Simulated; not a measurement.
# Cu4Pb2Ga4, a composed functional: a self-consistent calculation at fixed positions

Program: an electronic-structure code (development build), plane waves with its own PAW datasets. The cell is a known structure type with other elements put in, at an estimated volume. It was generated, and needn't be a real material.

## Input

Lengths are in Å, energies in eV and positions fractional. Keys for the starting density, mixing and convergence are left out.

```yaml
crystal:
  lattice:
    - [3.148737, 0.0, 0.0]
    - [1.574369, -5.531743, 0.0]
    - [0.0, 0.0, -10.914532]
  atoms:
    - { symbol: Cu, position: [0.22403, 0.55194, 0.75] }
    - { symbol: Cu, position: [0.77597, 0.44806, 0.25] }
    - { symbol: Cu, position: [0.0, 0.0, 0.0] }
    - { symbol: Cu, position: [0.0, 0.0, 0.5] }
    - { symbol: Pb, position: [0.47665, 0.0467, 0.75] }
    - { symbol: Pb, position: [0.52335, 0.9533, 0.25] }
    - { symbol: Ga, position: [0.20138, 0.59724, 0.95605] }
    - { symbol: Ga, position: [0.79862, 0.40276, 0.45605] }
    - { symbol: Ga, position: [0.79862, 0.40276, 0.04395] }
    - { symbol: Ga, position: [0.20138, 0.59724, 0.54395] }
kpoints:
  mp_grid: { grid: [6, 3, 2], shift: [0.0, 0.5, 0.0] }
magnetization:
  spin_polarized: false
scf:
  occupations: { method: fermi_dirac }
  lower_state_search: "off"
hamiltonian:
  pseudopotentials: { kind: paw }
  xc: { exchange: { rpbe: 0.14, slater: 0.86 }, correlation: vwn5 }
basis:
  ecutwfc: 420
```

## Result

- Free energy: -64494.3337 eV per cell, -6449.4334 eV per atom (its zero depends on the PAW datasets)
- Energy extrapolated to zero smearing: -64494.2746 eV per cell
- Valence electrons: 156
- k-points at the start of the run: 20
- Spin: not polarised

Electrons near each atom are the smooth valence density's integral over a sphere (radii in Å: Cu 1.40, Pb 1.40, Ga 1.40). The spheres may overlap, only waves up to 11 Å⁻¹ are summed, and the values aren't ionic charges.

| Atom | Electrons |
|---|---|
| Cu 1 | 18.58 |
| Cu 2 | 18.58 |
| Cu 3 | 18.53 |
| Cu 4 | 18.53 |
| Pb 5 | 12.05 |
| Pb 6 | 12.05 |
| Ga 7 | 12.67 |
| Ga 8 | 12.67 |
| Ga 9 | 12.67 |
| Ga 10 | 12.67 |

Long-wave Fourier components of the smooth valence density, as its integral over the cell times exp(-iG·r), in electrons:

| h k l | d, Å | Re | Im |
|---|---|---|---|
| 0 1 0 | 5.532 | -14.1 | 0.00 |
| 0 0 2 | 5.457 | 16.4 | 0.00 |
| 0 1 1 | 4.934 | -11.7 | 0.00 |
| 0 1 -1 | 4.934 | 11.7 | 0.00 |
| 0 1 2 | 3.885 | 16.1 | 0.00 |
| 0 1 -2 | 3.885 | 16.1 | 0.00 |
| 0 1 3 | 3.040 | -10.4 | 0.00 |
| 0 1 -3 | 3.040 | 10.4 | 0.00 |
| 1 0 0 | 3.029 | 30.1 | 0.00 |
| 1 1 0 | 3.029 | 30.1 | 0.00 |
| 1 0 1 | 2.918 | 39.8 | 0.00 |
| 1 0 -1 | 2.918 | -39.8 | 0.00 |
| 1 1 1 | 2.918 | -39.8 | 0.00 |
| 1 1 -1 | 2.918 | 39.8 | 0.00 |

This state isn't known to be the ground state.
